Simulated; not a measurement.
# Mn10Si6, a composed functional +U: a self-consistent calculation at fixed positions

Program: an electronic-structure code (development build), plane waves with its own PAW datasets. The cell is strained, with displaced atoms. It was generated, and needn't be a real material.

## Input

Lengths are in Å, energies in eV and positions fractional. Keys for the starting density, mixing and convergence are left out.

```yaml
crystal:
  lattice:
    - [3.42829, 6.019635, 0.124447]
    - [3.535732, -6.081883, -0.133192]
    - [0.006081, -0.103793, -4.716391]
  atoms:
    - { symbol: Mn, position: [0.313534, 0.653972, 0.994173] }
    - { symbol: Mn, position: [0.666943, 0.338431, 0.507912] }
    - { symbol: Mn, position: [0.671198, 0.336779, 0.003797] }
    - { symbol: Mn, position: [0.341543, 0.67429, 0.510129] }
    - { symbol: Mn, position: [0.767349, 0.783468, 0.752351] }
    - { symbol: Mn, position: [0.230918, 0.233216, 0.274894] }
    - { symbol: Mn, position: [0.229737, 0.99975, 0.763127] }
    - { symbol: Mn, position: [0.764619, 0.002981, 0.257413] }
    - { symbol: Mn, position: [0.99874, 0.240664, 0.748989] }
    - { symbol: Mn, position: [0.003347, 0.760752, 0.240654] }
    - { symbol: Si, position: [0.609071, 0.612573, 0.238755] }
    - { symbol: Si, position: [0.402408, 0.404456, 0.738555] }
    - { symbol: Si, position: [0.990297, 0.392804, 0.25184] }
    - { symbol: Si, position: [0.013716, 0.60049, 0.763617] }
    - { symbol: Si, position: [0.398501, 0.001519, 0.24471] }
    - { symbol: Si, position: [0.588652, 0.976526, 0.745488] }
kpoints:
  mp_grid: { grid: [3, 3, 4], shift: [0.0, 0.5, 0.5] }
magnetization:
  spin_polarized: false
scf:
  occupations: { method: gaussian, width: 0.0118 }
  lower_state_search: "off"
hamiltonian:
  pseudopotentials: { kind: paw }
  xc:
    exchange: { pbe: { weight: 1.0, kappa: 1.22, mu: 0.2664 } }
    correlation: lda
  hubbard:
    projectors: all-electron-ortho-atomic
    sites: [{ species: Mn, l: d, u_eff: 6.7 }]
basis:
  ecutwfc: 420
```

## Result

- Free energy: -43356.0465 eV per cell, -2709.7529 eV per atom (its zero depends on the PAW datasets)
- Energy extrapolated to zero smearing: -43356.0465 eV per cell
- Valence electrons: 174
- k-points at the start of the run: 18
- Spin: not polarised

Electrons near each atom are the smooth valence density's integral over a sphere (radii in Å: Mn 1.40, Si 1.40). The spheres may overlap, only waves up to 11 Å⁻¹ are summed, and the values aren't ionic charges.

| Atom | Electrons |
|---|---|
| Mn 1 | 15.36 |
| Mn 2 | 15.14 |
| Mn 3 | 15.17 |
| Mn 4 | 15.34 |
| Mn 5 | 14.70 |
| Mn 6 | 14.59 |
| Mn 7 | 14.64 |
| Mn 8 | 14.69 |
| Mn 9 | 14.69 |
| Mn 10 | 14.67 |
| Si 11 | 3.88 |
| Si 12 | 3.93 |
| Si 13 | 4.02 |
| Si 14 | 4.08 |
| Si 15 | 3.91 |
| Si 16 | 4.03 |

Eigenvalues of the Hubbard occupation matrices (for one spin):

- Mn 1 3d: 0.20 0.29 0.80 0.86 0.92
- Mn 2 3d: 0.16 0.28 0.80 0.88 0.92
- Mn 3 3d: 0.16 0.23 0.83 0.88 0.93
- Mn 4 3d: 0.20 0.30 0.81 0.85 0.92
- Mn 5 3d: 0.07 0.17 0.87 0.91 0.94
- Mn 6 3d: 0.07 0.09 0.89 0.90 0.95
- Mn 7 3d: 0.06 0.18 0.86 0.93 0.94
- Mn 8 3d: 0.07 0.14 0.87 0.91 0.94
- Mn 9 3d: 0.06 0.17 0.87 0.92 0.94
- Mn 10 3d: 0.07 0.16 0.87 0.92 0.94

Long-wave Fourier components of the smooth valence density, as its integral over the cell times exp(-iG·r), in electrons:

| h k l | d, Å | Re | Im |
|---|---|---|---|
| 0 1 0 | 6.081 | 1.43 | 0.25 |
| 1 -1 0 | 6.046 | -0.01 | 1.59 |
| 1 0 0 | 5.988 | 3.61 | -0.34 |
| 0 0 1 | 4.713 | -0.45 | 1.87 |
| 1 -1 -1 | 3.797 | -0.37 | -2.64 |
| 0 1 1 | 3.768 | -1.87 | 2.43 |
| 1 0 -1 | 3.740 | 1.78 | 0.34 |
| 0 1 -1 | 3.684 | -0.13 | 2.01 |
| 1 0 1 | 3.669 | 3.75 | -0.86 |
| 1 -1 1 | 3.642 | -4.65 | -2.48 |
| 1 -2 0 | 3.515 | 26.0 | 1.44 |
| 1 1 0 | 3.482 | 23.7 | 0.85 |
| 2 -1 0 | 3.462 | 21.3 | 0.49 |
| 0 2 0 | 3.041 | -35.9 | 2.62 |

A later search on this cell and these settings reached a lower state, so the state above isn't the ground state.
